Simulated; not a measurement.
# TlCs2F6Bi, LDA: a self-consistent calculation at fixed positions

Program: an electronic-structure code (development build), plane waves with its own PAW datasets. The cell is strained, with displaced atoms. It was generated, and needn't be a real material.

## Input

Lengths are in Å, energies in eV and positions fractional. Keys for the starting density, mixing and convergence are left out.

```yaml
crystal:
  lattice:
    - [0.188884, 4.846438, 4.916366]
    - [4.946285, 0.17838, 4.92687]
    - [5.021613, 4.932269, 0.103053]
  atoms:
    - { symbol: Tl, position: [0.466179, 0.495013, 0.521393] }
    - { symbol: Cs, position: [0.207135, 0.243416, 0.276286] }
    - { symbol: Cs, position: [0.712069, 0.780525, 0.749943] }
    - { symbol: F, position: [0.804516, 0.230059, 0.206367] }
    - { symbol: F, position: [0.227754, 0.764432, 0.23604] }
    - { symbol: F, position: [0.223849, 0.774249, 0.768335] }
    - { symbol: F, position: [0.741172, 0.232457, 0.797984] }
    - { symbol: F, position: [0.210055, 0.272407, 0.76879] }
    - { symbol: F, position: [0.769495, 0.758834, 0.237887] }
    - { symbol: Bi, position: [0.994964, 0.987496, 0.012481] }
kpoints:
  mp_grid: { grid: [4, 3, 3], shift: [0.0, 0.0, 0.0] }
magnetization:
  spin_polarized: false
scf:
  occupations: { method: fermi_dirac, width: 0.0382 }
  lower_state_search: "off"
hamiltonian:
  pseudopotentials: { kind: paw }
  xc: lda
basis:
  ecutwfc: 420
```

## Result

- Free energy: -39011.6541 eV per cell, -3901.1654 eV per atom (its zero depends on the PAW datasets)
- Energy extrapolated to zero smearing: -39011.6541 eV per cell
- Valence electrons: 88
- k-points at the start of the run: 19
- Spin: not polarised

Electrons near each atom are the smooth valence density's integral over a sphere (radii in Å: Tl 1.40, Cs 1.40, F 0.96, Bi 1.40). The spheres may overlap, only waves up to 11 Å⁻¹ are summed, and the values aren't ionic charges.

| Atom | Electrons |
|---|---|
| Tl 1 | 11.20 |
| Cs 2 | 6.65 |
| Cs 3 | 6.65 |
| F 4 | 6.66 |
| F 5 | 6.66 |
| F 6 | 6.65 |
| F 7 | 6.64 |
| F 8 | 6.64 |
| F 9 | 6.64 |
| Bi 10 | 12.73 |

Long-wave Fourier components of the smooth valence density, as its integral over the cell times exp(-iG·r), in electrons:

| h k l | d, Å | Re | Im |
|---|---|---|---|
| 1 1 1 | 5.784 | 4.27 | -0.87 |
| 0 0 1 | 5.624 | 6.78 | 0.49 |
| 0 1 0 | 5.506 | 5.29 | 0.48 |
| 1 0 0 | 5.492 | 8.05 | -1.84 |
| 0 1 1 | 4.883 | 23.3 | -2.81 |
| 1 1 0 | 4.869 | 22.6 | 2.05 |
| 1 0 1 | 4.794 | 23.1 | -1.11 |
| 1 1 2 | 3.518 | 14.2 | -0.82 |
| 1 2 1 | 3.487 | 13.0 | 4.62 |
| 2 1 1 | 3.447 | 12.1 | 3.07 |
| 1 0 -1 | 3.410 | 12.9 | 9.19 |
| 0 1 -1 | 3.385 | 12.5 | 1.17 |
| 1 -1 0 | 3.332 | 12.0 | 4.89 |
| 1 2 2 | 3.008 | -1.54 | -0.08 |

This state isn't known to be the ground state.
